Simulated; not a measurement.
# V4O6, a composed functional: a self-consistent calculation at fixed positions

Program: an electronic-structure code (development build), plane waves with its own PAW datasets. The cell is strained, with displaced atoms. It was generated, and needn't be a real material.

## Input

Lengths are in Å, energies in eV and positions fractional. Keys for the starting density, mixing and convergence are left out.

```yaml
crystal:
  lattice:
    - [4.939831, 0.032256, 0.005011]
    - [-2.455858, 1.452095, 4.468608]
    - [-2.49785, -4.274533, -0.047091]
  atoms:
    - { symbol: V, position: [0.695286, 0.03161, 0.348546] }
    - { symbol: V, position: [0.312788, 0.464095, 0.180731] }
    - { symbol: V, position: [0.307267, 0.966519, 0.635166] }
    - { symbol: V, position: [0.685988, 0.527157, 0.834649] }
    - { symbol: O, position: [0.804631, 0.758754, 0.271301] }
    - { symbol: O, position: [0.213429, 0.730261, 0.952553] }
    - { symbol: O, position: [0.487256, 0.739601, 0.533974] }
    - { symbol: O, position: [0.18955, 0.255681, 0.757897] }
    - { symbol: O, position: [0.818101, 0.223834, 0.063383] }
    - { symbol: O, position: [0.512439, 0.234709, 0.460168] }
kpoints:
  mp_grid: { grid: [3, 2, 3], shift: [0, 0, 0] }
magnetization:
  spin_polarized: false
scf:
  occupations: { method: fermi_dirac, width: 0.1047 }
hamiltonian:
  pseudopotentials: { kind: paw }
  xc:
    exchange: pbe
    correlation: pbe
    exx: { coeff: 0.182, omega: 0.172 }
basis:
  ecutwfc: 420
```

## Result

The hybrid ran on the mesh above. Its free energy and density were then corrected to a 5×4×5 mesh, by adding the change that a PBE run showed between the two meshes.

- Free energy: -15054.2439 eV per cell, -1505.4244 eV per atom (its zero depends on the PAW datasets)
- Valence electrons: 88
- k-points at the start of the run: 10
- Spin: not polarised

Electrons near each atom are the smooth valence density's integral over a sphere (radii in Å: V 1.40, O 0.95). The spheres may overlap, only waves up to 11 Å⁻¹ are summed, and the values aren't ionic charges.

| Atom | Electrons |
|---|---|
| V 1 | 13.69 |
| V 2 | 13.71 |
| V 3 | 13.35 |
| V 4 | 12.92 |
| O 5 | 5.89 |
| O 6 | 5.83 |
| O 7 | 5.91 |
| O 8 | 5.82 |
| O 9 | 5.83 |
| O 10 | 5.91 |

Long-wave Fourier components of the smooth valence density, as its integral over the cell times exp(-iG·r), in electrons:

| h k l | d, Å | Re | Im |
|---|---|---|---|
| 0 1 0 | 4.455 | 0.42 | -0.41 |
| 1 0 -1 | 4.106 | 2.15 | 0.08 |
| 1 -1 0 | 4.060 | -0.05 | 2.91 |
| 0 0 1 | 4.032 | -3.82 | -1.63 |
| 0 1 -1 | 3.626 | -17.9 | 0.40 |
| 1 -1 -1 | 3.594 | -18.6 | 2.22 |
| 1 0 0 | 3.571 | -16.7 | -0.30 |
| 1 1 -1 | 2.654 | -18.7 | 0.10 |
| 1 -2 0 | 2.638 | -18.2 | 0.33 |
| 0 1 1 | 2.602 | -17.0 | -2.02 |
| 1 0 -2 | 2.475 | 16.3 | -0.36 |
| 2 -1 -1 | 2.470 | 16.8 | -0.67 |
| 1 -1 1 | 2.447 | 18.2 | 1.43 |
| 0 2 -1 | 2.286 | -1.41 | -1.03 |

This state isn't known to be the ground state.
